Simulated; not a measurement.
# Sn4Mg4Sr4, a composed functional: a self-consistent calculation at fixed positions

Program: an electronic-structure code (development build), plane waves with its own PAW datasets. The cell is a crystal's, with a point defect. It was generated, and needn't be a real material.

## Input

Lengths are in Å, energies in eV and positions fractional. Keys for the starting density, mixing and convergence are left out.

```yaml
crystal:
  lattice:
    - [8.294707, 0.050006, -0.147881]
    - [0.030077, 4.826377, -0.097466]
    - [-0.158186, -0.173339, 8.659539]
  atoms:
    - { symbol: Sn, position: [0.638371, 0.236899, 0.067131] }
    - { symbol: Mg, position: [0.858789, 0.741579, 0.565439] }
    - { symbol: Mg, position: [0.13517, 0.258021, 0.436484] }
    - { symbol: Mg, position: [0.356815, 0.745253, 0.942173] }
    - { symbol: Sn, position: [0.277236, 0.257754, 0.111897] }
    - { symbol: Sn, position: [0.221561, 0.747955, 0.608732] }
    - { symbol: Sn, position: [0.779216, 0.254305, 0.391884] }
    - { symbol: Mg, position: [0.729419, 0.744291, 0.888458] }
    - { symbol: Sr, position: [0.504483, 0.244906, 0.68391] }
    - { symbol: Sr, position: [0.997236, 0.743723, 0.186587] }
    - { symbol: Sr, position: [0.007096, 0.242732, 0.814577] }
    - { symbol: Sr, position: [0.482267, 0.749535, 0.304795] }
kpoints:
  mp_grid: { grid: [2, 4, 2], shift: [0.5, 0.5, 0.5] }
magnetization:
  spin_polarized: false
scf:
  occupations: { method: fermi_dirac }
  lower_state_search: "off"
hamiltonian:
  pseudopotentials: { kind: paw }
  xc: { exchange: { rpw86: 0.33, rpbe: 0.67 }, correlation: lyp }
basis:
  ecutwfc: 420
```

## Result

- Free energy: -46134.4279 eV per cell, -3844.5357 eV per atom (its zero depends on the PAW datasets)
- Energy extrapolated to zero smearing: -46134.3511 eV per cell
- Valence electrons: 136
- k-points at the start of the run: 8
- Spin: not polarised

Electrons near each atom are the smooth valence density's integral over a sphere (radii in Å: Sn 1.40, Mg 1.40, Sr 1.40). The spheres may overlap, only waves up to 11 Å⁻¹ are summed, and the values aren't ionic charges.

| Atom | Electrons |
|---|---|
| Sn 1 | 12.31 |
| Mg 2 | 8.95 |
| Mg 3 | 8.95 |
| Mg 4 | 8.93 |
| Sn 5 | 12.42 |
| Sn 6 | 12.40 |
| Sn 7 | 12.39 |
| Mg 8 | 9.01 |
| Sr 9 | 8.05 |
| Sr 10 | 8.06 |
| Sr 11 | 8.05 |
| Sr 12 | 8.07 |

Long-wave Fourier components of the smooth valence density, as the integral over the cell of the density times exp(-iG·r), in electrons:

| h k l | d, Å | Re | Im |
|---|---|---|---|
| 0 0 1 | 8.650 | 0.60 | -4.34 |
| 1 0 0 | 8.290 | -0.72 | -1.64 |
| 1 0 -1 | 6.095 | -18.6 | -2.36 |
| 1 0 1 | 5.881 | -14.9 | 1.36 |
| 0 1 0 | 4.823 | -1.28 | -5.08 |
| 0 0 2 | 4.325 | 13.5 | -5.55 |
| 0 1 -1 | 4.286 | 16.3 | -3.74 |
| 1 1 0 | 4.189 | 3.48 | 2.96 |
| 1 -1 0 | 4.149 | -5.45 | -1.19 |
| 2 0 0 | 4.145 | -18.4 | -0.23 |
| 0 1 1 | 4.143 | -14.3 | -2.58 |
| 1 0 -2 | 3.892 | 17.2 | -2.28 |
| 1 1 -1 | 3.851 | -5.50 | 2.42 |
| 2 0 -1 | 3.791 | 3.63 | -1.91 |

This state isn't known to be the ground state.
